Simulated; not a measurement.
# Hf2Cr4, r2SCAN: a self-consistent calculation at fixed positions

Program: an electronic-structure code (development build), plane waves with its own PAW datasets. The cell is a known structure type with other elements put in, at an estimated volume. It was generated, and needn't be a real material.

## Input

Lengths are in Å, energies in eV and positions fractional. Keys for the starting density, mixing and convergence are left out.

```yaml
crystal:
  lattice:
    - [0.0, 3.6634285, 3.6634285]
    - [3.6634285, 0.0, 3.6634285]
    - [3.6634285, 3.6634285, 0.0]
  atoms:
    - { symbol: Hf, position: [0.0, 0.0, 0.0] }
    - { symbol: Hf, position: [0.25, 0.25, 0.25] }
    - { symbol: Cr, position: [0.625, 0.625, 0.625] }
    - { symbol: Cr, position: [0.125, 0.625, 0.625] }
    - { symbol: Cr, position: [0.625, 0.625, 0.125] }
    - { symbol: Cr, position: [0.625, 0.125, 0.625] }
kpoints:
  mp_grid: { grid: [4, 4, 4], shift: [0.0, 0.0, 0.0] }
magnetization:
  spin_polarized: false
scf:
  occupations: { method: fermi_dirac }
  lower_state_search: "off"
hamiltonian:
  pseudopotentials: { kind: paw }
  xc: r2scan
basis:
  ecutwfc: 500
```

## Result

- Free energy: -44995.8140 eV per cell, -7499.3023 eV per atom (its zero depends on the PAW datasets)
- Energy extrapolated to zero smearing: -44995.7666 eV per cell
- Valence electrons: 108
- k-points at the start of the run: 8
- Spin: not polarised

Electrons near each atom are the smooth valence density's integral over a sphere (radii in Å: Hf 1.40, Cr 1.40). The spheres may overlap, only waves up to 11 Å⁻¹ are summed, and the values aren't ionic charges.

| Atom | Electrons |
|---|---|
| Hf 1 | 23.90 |
| Hf 2 | 23.90 |
| Cr 3 | 13.51 |
| Cr 4 | 13.51 |
| Cr 5 | 13.51 |
| Cr 6 | 13.51 |

Long-wave Fourier components of the smooth valence density, as its integral over the cell times exp(-iG·r), in electrons:

| h k l | d, Å | Re | Im |
|---|---|---|---|
| 0 0 1 | 4.230 | 4.87 | -4.87 |
| 0 1 0 | 4.230 | 4.87 | -4.87 |
| 1 0 0 | 4.230 | 4.87 | -4.87 |
| 1 1 1 | 4.230 | 4.87 | 4.87 |
| 0 1 -1 | 2.590 | 31.1 | 0.00 |
| 1 0 -1 | 2.590 | 31.1 | 0.00 |
| 1 1 2 | 2.590 | 31.1 | 0.00 |
| 1 2 1 | 2.590 | 31.1 | 0.00 |
| 1 -1 0 | 2.590 | 31.1 | 0.00 |
| 2 1 1 | 2.590 | 31.1 | 0.00 |
| 0 1 2 | 2.209 | 23.7 | 23.7 |
| 0 2 1 | 2.209 | 23.7 | 23.7 |
| 1 0 2 | 2.209 | 23.7 | 23.7 |
| 1 1 -1 | 2.209 | 23.7 | -23.7 |

This state isn't known to be the ground state.
